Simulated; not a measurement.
# O6Ti2Co2, PBE +U: a self-consistent calculation at fixed positions

Program: an electronic-structure code (development build), plane waves with its own PAW datasets. The cell matches entry 1535275 of the Crystallography Open Database, at 0.975 times its volume per atom.

## Input

Lengths are in Å, energies in eV and positions fractional. Keys for the starting density, mixing and convergence are left out.

```yaml
crystal:
  lattice:
    - [5.44042711, 0.0, 0.0]
    - [3.13370982, 4.44725662, 0.0]
    - [3.13370982, 1.62540446, 4.1395839]
  atoms:
    - { symbol: O, position: [0.49, 0.87, 0.28] }
    - { symbol: O, position: [0.28, 0.49, 0.87] }
    - { symbol: O, position: [0.87, 0.28, 0.49] }
    - { symbol: O, position: [0.51, 0.13, 0.72] }
    - { symbol: O, position: [0.72, 0.51, 0.13] }
    - { symbol: O, position: [0.13, 0.72, 0.51] }
    - { symbol: Ti, position: [0.151, 0.151, 0.151], spin: 1.0 }
    - { symbol: Ti, position: [0.849, 0.849, 0.849], spin: 1.0 }
    - { symbol: Co, position: [0.35, 0.35, 0.35], spin: 3.0 }
    - { symbol: Co, position: [0.65, 0.65, 0.65], spin: 3.0 }
kpoints:
  mp_grid: { grid: [4, 4, 4], shift: [0.5, 0.5, 0.5] }
magnetization:
  spin_polarized: true
scf:
  occupations: { method: fermi_dirac }
hamiltonian:
  pseudopotentials: { kind: paw }
  xc: pbe
  hubbard:
    projectors: all-electron-ortho-atomic
    sites:
      - { species: Co, l: d, u_eff: 1.43 }
      - { species: Ti, l: d, u_eff: 2.5 }
basis:
  ecutwfc: 420
```

## Result

- Free energy: -18645.1852 eV per cell, -1864.5185 eV per atom (its zero depends on the PAW datasets)
- Energy extrapolated to zero smearing: -18645.1448 eV per cell
- Valence electrons: 94
- k-points at the start of the run: 32 (the crystal's symmetry wasn't imposed)
- Spin: collinear
- Total spin moment of the cell: about 5.9 μB

Electrons near each atom are the smooth valence density's integral over a sphere (radii in Å: O 0.95, Ti 1.40, Co 1.39). The spheres may overlap, only waves up to 11 Å⁻¹ are summed, and the values aren't ionic charges. The spin moments are the program's own, from other spheres that don't overlap.

| Atom | Electrons | Spin moment, μB |
|---|---|---|
| O 1 | 5.79 | 0.14 |
| O 2 | 5.79 | 0.15 |
| O 3 | 5.79 | 0.14 |
| O 4 | 5.79 | 0.15 |
| O 5 | 5.79 | 0.14 |
| O 6 | 5.79 | 0.15 |
| Ti 7 | 12.78 | 0.02 |
| Ti 8 | 12.78 | 0.01 |
| Co 9 | 16.28 | 2.37 |
| Co 10 | 16.30 | 2.30 |

Long-wave Fourier components of the smooth valence density, as its integral over the cell times exp(-iG·r), in electrons:

| h k l | d, Å | Re | Im |
|---|---|---|---|
| 1 1 1 | 4.608 | -10.4 | 0.01 |
| 1 0 0 | 4.140 | -11.7 | 0.01 |
| 0 0 1 | 4.140 | -11.6 | 0.02 |
| 0 1 0 | 4.140 | -11.7 | 0.02 |
| 0 1 1 | 3.675 | -13.2 | -0.03 |
| 1 1 0 | 3.675 | -13.2 | -0.03 |
| 1 0 1 | 3.675 | -13.2 | -0.01 |
| 2 1 1 | 2.703 | -25.0 | 0.00 |
| 1 1 2 | 2.703 | -24.9 | 0.02 |
| 1 2 1 | 2.703 | -24.9 | 0.04 |
| 1 0 -1 | 2.505 | 24.5 | -0.01 |
| 1 -1 0 | 2.505 | 24.5 | 0.00 |
| 0 1 -1 | 2.505 | 24.5 | 0.00 |
| 1 2 2 | 2.332 | 3.45 | -0.06 |

This state isn't known to be the ground state.
